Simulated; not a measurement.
# LaS, PBE: a self-consistent calculation at fixed positions

Program: an electronic-structure code (development build), plane waves with its own PAW datasets. The cell is a known structure type with other elements put in, then strained and with its atoms displaced. It was generated, and needn't be a real material.

## Input

Lengths are in Å, energies in eV and positions fractional. Keys for the starting density, mixing and convergence are left out.

```yaml
crystal:
  lattice:
    - [-0.036584, 2.948264, 2.861869]
    - [2.837823, 0.059519, 2.765766]
    - [2.952742, 2.96708, -0.055399]
  atoms:
    - { symbol: La, position: [0.011971, 0.005024, 0.978252] }
    - { symbol: S, position: [0.401021, 0.547457, 0.484607] }
kpoints:
  mp_grid: { grid: [5, 6, 5], shift: [0.5, 0.5, 0.0] }
magnetization:
  spin_polarized: false
scf:
  occupations: { method: fermi_dirac }
  lower_state_search: "off"
hamiltonian:
  pseudopotentials: { kind: paw }
  xc: pbe
basis:
  ecutwfc: 420
```

## Result

- Free energy: -7155.9264 eV per cell, -3577.9632 eV per atom (its zero depends on the PAW datasets)
- Energy extrapolated to zero smearing: -7155.9059 eV per cell
- Valence electrons: 17
- k-points at the start of the run: 75
- Spin: not polarised

Electrons near each atom are the smooth valence density's integral over a sphere (radii in Å: La 1.40, S 1.32). The spheres may overlap, only waves up to 11 Å⁻¹ are summed, and the values aren't ionic charges.

| Atom | Electrons |
|---|---|
| La 1 | 8.35 |
| S 2 | 5.54 |

Long-wave Fourier components of the smooth valence density, as its integral over the cell times exp(-iG·r), in electrons:

| h k l | d, Å | Re | Im |
|---|---|---|---|
| 0 0 1 | 3.413 | 1.62 | 0.36 |
| 1 0 0 | 3.386 | 2.26 | -2.27 |
| 1 1 1 | 3.325 | 1.87 | -1.16 |
| 0 1 0 | 3.236 | 1.66 | 0.76 |
| 1 0 1 | 2.927 | 5.78 | 1.94 |
| 0 1 1 | 2.910 | 6.28 | -0.11 |
| 1 1 0 | 2.838 | 5.89 | 0.39 |
| 1 1 2 | 2.092 | 2.50 | 0.78 |
| 1 0 -1 | 2.088 | 2.48 | 0.17 |
| 2 1 1 | 2.053 | 2.00 | 0.74 |
| 1 -1 0 | 2.036 | 2.04 | 0.66 |
| 0 1 -1 | 2.022 | 2.21 | -0.56 |
| 1 2 1 | 1.980 | 2.12 | 0.10 |
| 0 1 2 | 1.789 | 0.45 | 0.24 |

This state isn't known to be the ground state.
